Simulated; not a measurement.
# H4, LDA with spin-orbit coupling: a self-consistent calculation at fixed positions

Program: an electronic-structure code (development build), plane waves with its own PAW datasets. The cell matches entry 9013073 of the Crystallography Open Database, at 1.011 times its volume per atom.

## Input

Lengths are in Å, energies in eV and positions fractional. Keys for the starting density, mixing and convergence are left out.

```yaml
crystal:
  lattice:
    - [3.79589883, 0.0, 0.0]
    - [-1.89794942, 3.28734675, 0.0]
    - [0.0, 0.0, 6.1896637]
  atoms:
    - { symbol: H, position: [0.33333, 0.66667, 0.123] }
    - { symbol: H, position: [0.66666, 0.33333, 0.623] }
    - { symbol: H, position: [0.33333, 0.66667, 0.377] }
    - { symbol: H, position: [0.66667, 0.33334, 0.877] }
kpoints:
  mp_grid: { grid: [6, 6, 3], shift: [0.0, 0.0, 0.5] }
magnetization:
  noncollinear: true
  spin_orbit: true
scf:
  occupations: { method: fermi_dirac, width: 0.0463 }
hamiltonian:
  pseudopotentials: { kind: paw_fr }
  xc: lda
basis:
  ecutwfc: 420
```

## Result

- Free energy: -56.2504 eV per cell, -14.0626 eV per atom (its zero depends on the PAW datasets)
- Energy extrapolated to zero smearing: -56.2504 eV per cell
- Valence electrons: 4
- k-points at the start of the run: 14
- Spin: spinor wavefunctions, with every site's spin moment under 0.01 μB

Electrons near each atom are the smooth valence density's integral over a sphere (radii in Å: H 0.66). The spheres may overlap, only waves up to 11 Å⁻¹ are summed, and the values aren't ionic charges.

| Atom | Electrons |
|---|---|
| H 1 | 0.41 |
| H 2 | 0.41 |
| H 3 | 0.41 |
| H 4 | 0.41 |

Long-wave Fourier components of the smooth valence density, as its integral over the cell times exp(-iG·r), in electrons:

| h k l | d, Å | Re | Im |
|---|---|---|---|
| 0 1 0 | 3.287 | -1.18 | 0.00 |
| 1 0 0 | 3.287 | -1.18 | 0.00 |
| 1 -1 0 | 3.287 | -1.18 | 0.00 |
| 0 0 2 | 3.095 | -0.38 | 0.00 |
| 0 1 1 | 2.903 | 1.36 | 0.00 |
| 0 1 -1 | 2.903 | -1.36 | 0.00 |
| 1 0 1 | 2.903 | -1.36 | 0.00 |
| 1 0 -1 | 2.903 | 1.36 | 0.00 |
| 1 -1 1 | 2.903 | 1.36 | 0.00 |
| 1 -1 -1 | 2.903 | -1.36 | 0.00 |
| 0 1 2 | 2.253 | 0.11 | 0.00 |
| 0 1 -2 | 2.253 | 0.11 | 0.00 |
| 1 0 2 | 2.253 | 0.11 | 0.00 |
| 1 0 -2 | 2.253 | 0.11 | 0.00 |

This state isn't known to be the ground state.
